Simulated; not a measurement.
# Bi2Ga9FeNb2, r2SCAN: a self-consistent calculation at fixed positions

Program: an electronic-structure code (development build), plane waves with its own PAW datasets. The cell is a known structure type with other elements put in, at an estimated volume. It was generated, and needn't be a real material.

## Input

Lengths are in Å, energies in eV and positions fractional. Keys for the starting density, mixing and convergence are left out.

```yaml
crystal:
  lattice:
    - [-3.034838, 3.040917, 0.0]
    - [3.034838, 0.0, 14.107686]
    - [3.034838, 3.040917, 0.0]
  atoms:
    - { symbol: Bi, position: [0.202, 0.404, 0.798] }
    - { symbol: Bi, position: [0.798, 0.596, 0.202] }
    - { symbol: Ga, position: [0.25, 0.5, 0.25] }
    - { symbol: Ga, position: [0.5, 0.0, 0.5] }
    - { symbol: Fe, position: [0.0, 0.0, 0.0] }
    - { symbol: Ga, position: [0.088, 0.176, 0.412] }
    - { symbol: Ga, position: [0.412, 0.824, 0.088] }
    - { symbol: Nb, position: [0.412, 0.824, 0.588] }
    - { symbol: Nb, position: [0.588, 0.176, 0.412] }
    - { symbol: Ga, position: [0.324, 0.648, 0.676] }
    - { symbol: Ga, position: [0.676, 0.352, 0.324] }
    - { symbol: Ga, position: [0.912, 0.824, 0.588] }
    - { symbol: Ga, position: [0.588, 0.176, 0.912] }
    - { symbol: Ga, position: [0.75, 0.5, 0.75] }
kpoints:
  mp_grid: { grid: [4, 2, 4], shift: [0.5, 0.0, 0.5] }
magnetization:
  spin_polarized: false
scf:
  occupations: { method: fermi_dirac, width: 0.0207 }
  lower_state_search: "off"
hamiltonian:
  pseudopotentials: { kind: paw }
  xc: r2scan
basis:
  ecutwfc: 500
```

## Result

- Free energy: -72525.8539 eV per cell, -5180.4181 eV per atom (its zero depends on the PAW datasets)
- Energy extrapolated to zero smearing: -72525.8464 eV per cell
- Valence electrons: 189
- k-points at the start of the run: 12
- Spin: not polarised

Electrons near each atom are the smooth valence density's integral over a sphere (radii in Å: Bi 1.40, Ga 1.40, Fe 1.40, Nb 1.40). The spheres may overlap, only waves up to 11 Å⁻¹ are summed, and the values aren't ionic charges.

| Atom | Electrons |
|---|---|
| Bi 1 | 13.26 |
| Bi 2 | 13.26 |
| Ga 3 | 12.56 |
| Ga 4 | 12.13 |
| Fe 5 | 14.86 |
| Ga 6 | 12.85 |
| Ga 7 | 12.85 |
| Nb 8 | 12.72 |
| Nb 9 | 12.72 |
| Ga 10 | 11.99 |
| Ga 11 | 11.99 |
| Ga 12 | 12.85 |
| Ga 13 | 12.85 |
| Ga 14 | 12.56 |

Long-wave Fourier components of the smooth valence density, as its integral over the cell times exp(-iG·r), in electrons:

| h k l | d, Å | Re | Im |
|---|---|---|---|
| 0 1 0 | 14.108 | -1.94 | 0.00 |
| 0 2 0 | 7.054 | 10.9 | 0.00 |
| 0 3 0 | 4.703 | -34.2 | 0.00 |
| 0 0 1 | 4.247 | -16.4 | 0.00 |
| 0 1 1 | 4.247 | -16.4 | 0.00 |
| 1 0 0 | 4.247 | -16.4 | 0.00 |
| 1 -1 0 | 4.247 | -16.4 | 0.00 |
| 0 1 -1 | 3.908 | 8.55 | 0.00 |
| 0 2 1 | 3.908 | 8.55 | 0.00 |
| 1 1 0 | 3.908 | 8.55 | 0.00 |
| 1 -2 0 | 3.908 | 8.55 | 0.00 |
| 0 4 0 | 3.527 | -4.04 | 0.00 |
| 0 2 -1 | 3.418 | 21.1 | 0.00 |
| 0 3 1 | 3.418 | 21.1 | 0.00 |

This state isn't known to be the ground state.
